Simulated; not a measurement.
# Lu2V2O8, PBE: a self-consistent calculation at fixed positions

Program: an electronic-structure code (development build), plane waves with its own PAW datasets. The cell is disordered. It was generated, and needn't be a real material.

## Input

Lengths are in Å, energies in eV and positions fractional. Keys for the starting density, mixing and convergence are left out.

```yaml
crystal:
  lattice:
    - [5.362092, 0.681463, 0.338949]
    - [-0.565266, 5.42634, -0.043157]
    - [0.573974, -0.083228, 5.937685]
  atoms:
    - { symbol: Lu, position: [0.508886, 0.107058, 0.944381] }
    - { symbol: Lu, position: [0.878704, 0.59773, 0.821891] }
    - { symbol: V, position: [0.818289, 0.402752, 0.317305] }
    - { symbol: V, position: [0.302042, 0.395075, 0.442549] }
    - { symbol: O, position: [0.308893, 0.550077, 0.991363] }
    - { symbol: O, position: [0.160098, 0.829058, 0.432075] }
    - { symbol: O, position: [0.468618, 0.797566, 0.515699] }
    - { symbol: O, position: [0.796399, 0.874447, 0.491539] }
    - { symbol: O, position: [0.923224, 0.141127, 0.619215] }
    - { symbol: O, position: [0.542315, 0.710937, 0.200715] }
    - { symbol: O, position: [0.957438, 0.797562, 0.207621] }
    - { symbol: O, position: [0.114461, 0.076737, 0.247847] }
kpoints:
  mp_grid: { grid: [4, 4, 3], shift: [0.5, 0.5, 0.5] }
magnetization:
  spin_polarized: false
scf:
  occupations: { method: fermi_dirac }
  lower_state_search: "off"
hamiltonian:
  pseudopotentials: { kind: paw }
  xc: pbe
basis:
  ecutwfc: 420
```

## Result

- Free energy: -39805.2761 eV per cell, -3317.1063 eV per atom (its zero depends on the PAW datasets)
- Energy extrapolated to zero smearing: -39805.0900 eV per cell
- Valence electrons: 124
- k-points at the start of the run: 24
- Spin: not polarised

Electrons near each atom are the smooth valence density's integral over a sphere (radii in Å: Lu 1.40, V 1.40, O 0.95). The spheres may overlap, only waves up to 11 Å⁻¹ are summed, and the values aren't ionic charges.

| Atom | Electrons |
|---|---|
| Lu 1 | 22.55 |
| Lu 2 | 22.63 |
| V 3 | 11.72 |
| V 4 | 11.64 |
| O 5 | 5.36 |
| O 6 | 5.35 |
| O 7 | 5.35 |
| O 8 | 5.36 |
| O 9 | 5.41 |
| O 10 | 5.37 |
| O 11 | 5.39 |
| O 12 | 5.45 |

Long-wave Fourier components of the smooth valence density, as its integral over the cell times exp(-iG·r), in electrons:

| h k l | d, Å | Re | Im |
|---|---|---|---|
| 0 0 1 | 5.889 | 3.94 | -1.07 |
| 0 1 0 | 5.451 | -7.31 | 5.11 |
| 1 0 0 | 5.348 | 1.20 | 11.8 |
| 1 0 1 | 4.309 | -27.1 | 7.48 |
| 0 1 -1 | 4.073 | 5.97 | -0.79 |
| 0 1 1 | 3.931 | 1.38 | -6.74 |
| 1 1 0 | 3.871 | -23.1 | 6.57 |
| 1 -1 0 | 3.766 | -9.05 | -18.1 |
| 1 0 -1 | 3.683 | -3.77 | 4.90 |
| 1 -1 1 | 3.387 | -7.15 | -33.3 |
| 1 1 1 | 3.374 | -29.3 | -10.7 |
| 1 1 -1 | 3.111 | -10.6 | 31.2 |
| 1 -1 -1 | 2.995 | -27.0 | -8.94 |
| 0 0 2 | 2.945 | 7.60 | 29.4 |

This state isn't known to be the ground state.
